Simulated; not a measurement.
# V2Ca2N2, PBE0: a self-consistent calculation at fixed positions

Program: an electronic-structure code (development build), plane waves with its own PAW datasets. The cell is a known structure type with other elements put in, at an estimated volume. It was generated, and needn't be a real material.

## Input

Lengths are in Å, energies in eV and positions fractional. Keys for the starting density, mixing and convergence are left out.

```yaml
crystal:
  lattice:
    - [3.461082, 0.0, 0.0]
    - [0.0, 3.461082, 0.0]
    - [0.0, 0.0, 7.327411]
  atoms:
    - { symbol: V, position: [0.0, 0.5, 0.0839], spin: 2.0 }
    - { symbol: V, position: [0.5, 0.0, 0.9161], spin: -2.0 }
    - { symbol: Ca, position: [0.0, 0.5, 0.6503] }
    - { symbol: Ca, position: [0.5, 0.0, 0.3497] }
    - { symbol: "N", position: [0.0, 0.5, 0.33] }
    - { symbol: "N", position: [0.5, 0.0, 0.67] }
kpoints:
  mp_grid: { grid: [5, 5, 3], shift: [0, 0, 0] }
magnetization:
  spin_polarized: true
scf:
  occupations: { method: fermi_dirac }
hamiltonian:
  pseudopotentials: { kind: paw }
  xc: pbe0
basis:
  ecutwfc: 420
```

## Result

- Free energy: -10229.9377 eV per cell, -1704.9896 eV per atom (its zero depends on the PAW datasets)
- Energy extrapolated to zero smearing: -10229.9351 eV per cell
- Valence electrons: 56
- k-points at the start of the run: 12
- Spin: collinear
- Total spin moment of the cell: about 1.3 μB

Electrons near each atom are the smooth valence density's integral over a sphere (radii in Å: V 1.40, Ca 1.40, N 1.02). The spheres may overlap, only waves up to 11 Å⁻¹ are summed, and the values aren't ionic charges. The spin moments are the program's own, from other spheres that don't overlap.

| Atom | Electrons | Spin moment, μB |
|---|---|---|
| V 1 | 12.51 | 0.91 |
| V 2 | 12.51 | -0.35 |
| Ca 3 | 8.72 | 0.02 |
| Ca 4 | 8.72 | 0.02 |
| N 5 | 4.97 | -0.09 |
| N 6 | 4.97 | 0.06 |

Long-wave Fourier components of the smooth valence density, as its integral over the cell times exp(-iG·r), in electrons:

| h k l | d, Å | Re | Im |
|---|---|---|---|
| 0 0 1 | 7.327 | 5.69 | 0.03 |
| 0 0 2 | 3.664 | 0.92 | 0.10 |
| 0 1 0 | 3.461 | -0.05 | 0.00 |
| 1 0 0 | 3.461 | 0.05 | 0.00 |
| 0 1 1 | 3.130 | -0.03 | 5.44 |
| 0 1 -1 | 3.130 | -0.03 | -5.44 |
| 1 0 1 | 3.130 | 0.03 | -5.44 |
| 1 0 -1 | 3.130 | 0.03 | 5.44 |
| 0 1 2 | 2.516 | -0.01 | 16.6 |
| 0 1 -2 | 2.516 | -0.01 | -16.6 |
| 1 0 2 | 2.516 | 0.01 | -16.6 |
| 1 0 -2 | 2.516 | 0.01 | 16.6 |
| 1 1 0 | 2.447 | -28.8 | 0.00 |
| 1 -1 0 | 2.447 | -28.8 | 0.00 |

This state isn't known to be the ground state. A hybrid can settle in a wrong state on a partly filled d or f shell, so these values are doubtful.
